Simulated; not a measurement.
# LaCa2Si2Ge, a composed functional: a self-consistent calculation at fixed positions

Program: an electronic-structure code (development build), plane waves with its own PAW datasets. The cell is a crystal's, with a point defect. It was generated, and needn't be a real material.

## Input

Lengths are in Å, energies in eV and positions fractional. Keys for the starting density, mixing and convergence are left out.

```yaml
crystal:
  lattice:
    - [-0.006951, 4.731356, -0.004194]
    - [4.722616, -0.006951, 0.019365]
    - [2.334633, 2.367227, -5.65737]
  atoms:
    - { symbol: La, position: [0.984583, 0.029878, 0.974788] }
    - { symbol: Ca, position: [0.774907, 0.206494, 0.48484] }
    - { symbol: Ca, position: [0.231184, 0.723055, 0.525629] }
    - { symbol: Si, position: [0.340019, 0.364244, 0.259578] }
    - { symbol: Si, position: [0.624485, 0.630687, 0.742235] }
    - { symbol: Ge, position: [0.512318, 0.789093, 0.975146] }
kpoints:
  mp_grid: { grid: [4, 4, 3], shift: [0.0, 0.5, 0.0] }
magnetization:
  spin_polarized: false
scf:
  occupations: { method: fermi_dirac }
  lower_state_search: "off"
hamiltonian:
  pseudopotentials: { kind: paw }
  xc:
    exchange: { pbe: { weight: 1.0, kappa: 0.913, mu: 0.2371 } }
    correlation: lyp
basis:
  ecutwfc: 420
```

## Result

- Free energy: -15491.3905 eV per cell, -2581.8984 eV per atom (its zero depends on the PAW datasets)
- Energy extrapolated to zero smearing: -15491.3225 eV per cell
- Valence electrons: 53
- k-points at the start of the run: 24
- Spin: not polarised

Electrons near each atom are the smooth valence density's integral over a sphere (radii in Å: La 1.40, Ca 1.40, Si 1.40, Ge 1.40). The spheres may overlap, only waves up to 11 Å⁻¹ are summed, and the values aren't ionic charges.

| Atom | Electrons |
|---|---|
| La 1 | 8.46 |
| Ca 2 | 8.84 |
| Ca 3 | 8.79 |
| Si 4 | 3.73 |
| Si 5 | 4.29 |
| Ge 6 | 14.17 |

Long-wave Fourier components of the smooth valence density, as its integral over the cell times exp(-iG·r), in electrons:

| h k l | d, Å | Re | Im |
|---|---|---|---|
| 0 0 1 | 5.665 | 3.53 | 3.73 |
| 0 1 0 | 4.372 | 6.99 | 10.1 |
| 1 0 1 | 4.369 | -8.94 | 0.34 |
| 1 0 0 | 4.363 | -6.00 | 1.20 |
| 0 1 1 | 4.346 | 1.82 | 10.8 |
| 1 -1 0 | 3.347 | -5.84 | 14.8 |
| 1 1 1 | 3.337 | -6.09 | -11.6 |
| 0 1 -1 | 2.961 | 10.3 | 7.86 |
| 1 0 2 | 2.954 | -5.57 | -0.42 |
| 1 0 -1 | 2.949 | -6.59 | 2.25 |
| 0 1 2 | 2.938 | 8.36 | 10.7 |
| 1 -1 1 | 2.891 | 10.8 | 7.72 |
| 1 1 0 | 2.881 | 10.8 | -7.24 |
| 1 -1 -1 | 2.873 | 13.4 | 7.74 |

This state isn't known to be the ground state.
